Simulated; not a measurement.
# Rh4Sr2, PBE: a self-consistent calculation at fixed positions

Program: an electronic-structure code (development build), plane waves with its own PAW datasets. The cell is a slab in vacuum. It was generated, and needn't be a real material.

## Input

Lengths are in Å, energies in eV and positions fractional. Keys for the starting density, mixing and convergence are left out.

```yaml
crystal:
  lattice:
    - [5.488457, 0.0, 0.0]
    - [2.660853, -4.734955, 0.0]
    - [0.0, 0.0, 14.622203]
  atoms:
    - { symbol: Rh, position: [0.921487, 0.909258, 0.233455] }
    - { symbol: Rh, position: [0.935141, 0.349672, 0.22628] }
    - { symbol: Rh, position: [0.723507, 0.733385, 0.103755] }
    - { symbol: Rh, position: [0.402163, 0.895653, 0.264692] }
    - { symbol: Sr, position: [0.016468, 0.082623, 0.056321] }
    - { symbol: Sr, position: [0.438092, 0.38781, 0.130094] }
kpoints:
  mp_grid: { grid: [4, 4, 1], shift: [0.0, 0.0, 0.0] }
magnetization:
  spin_polarized: false
scf:
  occupations: { method: fermi_dirac }
  lower_state_search: "off"
hamiltonian:
  pseudopotentials: { kind: paw }
  xc: pbe
basis:
  ecutwfc: 420
```

## Result

- Free energy: -32695.5474 eV per cell, -5449.2579 eV per atom (its zero depends on the PAW datasets)
- Energy extrapolated to zero smearing: -32695.3561 eV per cell
- Valence electrons: 88
- k-points at the start of the run: 10
- Spin: not polarised

Electrons near each atom are the smooth valence density's integral over a sphere (radii in Å: Rh 1.40, Sr 1.40). The spheres may overlap, only waves up to 11 Å⁻¹ are summed, and the values aren't ionic charges.

| Atom | Electrons |
|---|---|
| Rh 1 | 16.20 |
| Rh 2 | 16.25 |
| Rh 3 | 16.20 |
| Rh 4 | 15.95 |
| Sr 5 | 8.20 |
| Sr 6 | 8.18 |

Long-wave Fourier components of the smooth valence density, as its integral over the cell times exp(-iG·r), in electrons:

| h k l | d, Å | Re | Im |
|---|---|---|---|
| 0 0 1 | 14.622 | 31.3 | -70.1 |
| 0 0 2 | 7.311 | -35.7 | -34.2 |
| 0 0 3 | 4.874 | -14.3 | 15.7 |
| 1 0 0 | 4.785 | 11.9 | 14.7 |
| 0 1 0 | 4.735 | 13.8 | 10.8 |
| 1 1 0 | 4.712 | -5.12 | -16.3 |
| 1 0 1 | 4.547 | 14.4 | 0.92 |
| 1 0 -1 | 4.547 | -5.73 | 20.4 |
| 0 1 1 | 4.505 | 8.39 | -8.51 |
| 0 1 -1 | 4.505 | -8.67 | 15.0 |
| 1 1 1 | 4.485 | -16.3 | 2.00 |
| 1 1 -1 | 4.485 | 10.7 | -6.26 |
| 1 0 2 | 4.004 | 6.11 | -4.50 |
| 1 0 -2 | 4.004 | -21.4 | 3.73 |

This state isn't known to be the ground state.
